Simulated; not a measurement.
# ErSi2Ir2, PBE: a self-consistent calculation at fixed positions

Program: an electronic-structure code (development build), plane waves with its own PAW datasets. The cell is a known structure type with other elements put in, at an estimated volume. It was generated, and needn't be a real material.

## Input

Lengths are in Å, energies in eV and positions fractional. Keys for the starting density, mixing and convergence are left out.

```yaml
crystal:
  lattice:
    - [0.0, 3.93204359, 0.0]
    - [3.93204359, 0.0, 0.0]
    - [1.9660218, 1.9660218, -4.87789539]
  atoms:
    - { symbol: Er, position: [0.0, 0.0, 0.0], spin: 3, spin_axis: [0.27681, 0.67208, -0.6868] }
    - { symbol: Si, position: [0.3739, 0.3739, 0.2522] }
    - { symbol: Si, position: [0.6261, 0.6261, 0.7478] }
    - { symbol: Ir, position: [0.75, 0.25, 0.5], spin: 1, spin_axis: [-0.36913, 0.15796, 0.91585] }
    - { symbol: Ir, position: [0.25, 0.75, 0.5], spin: 1, spin_axis: [0.27681, 0.67208, -0.6868] }
kpoints:
  mp_grid: { grid: [5, 5, 4], shift: [0.5, 0.5, 0.0] }
magnetization:
  noncollinear: true
  spin_orbit: false
scf:
  occupations: { method: fermi_dirac }
hamiltonian:
  pseudopotentials: { kind: paw }
  xc: pbe
basis:
  ecutwfc: 420
```

## Result

- Free energy: -37233.9883 eV per cell, -7446.7977 eV per atom (its zero depends on the PAW datasets)
- Energy extrapolated to zero smearing: -37233.9267 eV per cell
- Valence electrons: 64
- k-points at the start of the run: 33
- Spin: spinor wavefunctions
- Total spin moment of the cell: about (0.7, 1.7, -1.8) μB

Electrons near each atom are the smooth valence density's integral over a sphere (radii in Å: Er 1.40, Si 1.40, Ir 1.40). The spheres may overlap, only waves up to 11 Å⁻¹ are summed, and the values aren't ionic charges. The spin moments are the program's own, under a smooth weight round each atom that overlaps its neighbours', so an atom can show some of a neighbour's spin and they needn't add up to the total.

| Atom | Electrons | Spin moment (x, y, z), μB |
|---|---|---|
| Er 1 | 20.05 | 0.69, 1.68, -1.71 |
| Si 2 | 4.49 | 0.00, 0.00, 0.00 |
| Si 3 | 4.49 | 0.00, 0.00, 0.00 |
| Ir 4 | 16.59 | 0.00, 0.00, 0.00 |
| Ir 5 | 16.59 | 0.00, 0.00, 0.00 |

Long-wave Fourier components of the smooth valence density, as its integral over the cell times exp(-iG·r), in electrons:

| h k l | d, Å | Re | Im |
|---|---|---|---|
| 0 0 1 | 4.878 | -9.24 | 0.00 |
| 0 1 0 | 3.647 | 13.8 | 0.00 |
| 0 1 1 | 3.647 | 13.8 | 0.00 |
| 1 0 0 | 3.647 | 13.8 | 0.00 |
| 1 0 1 | 3.647 | 13.8 | 0.00 |
| 1 1 1 | 2.780 | -2.99 | 0.00 |
| 1 -1 0 | 2.780 | -2.99 | 0.00 |
| 0 1 2 | 2.506 | 13.5 | 0.00 |
| 0 1 -1 | 2.506 | 13.5 | 0.00 |
| 1 0 2 | 2.506 | 13.5 | 0.00 |
| 1 0 -1 | 2.506 | 13.5 | 0.00 |
| 0 0 2 | 2.439 | 26.8 | 0.00 |
| 1 1 0 | 2.416 | 27.6 | 0.00 |
| 1 1 2 | 2.416 | 27.6 | 0.00 |

A later search on this cell and these settings reached a state 13 meV per atom lower, so the state above isn't the ground state. An open f shell has many self-consistent states, and a run often ends in a higher one.
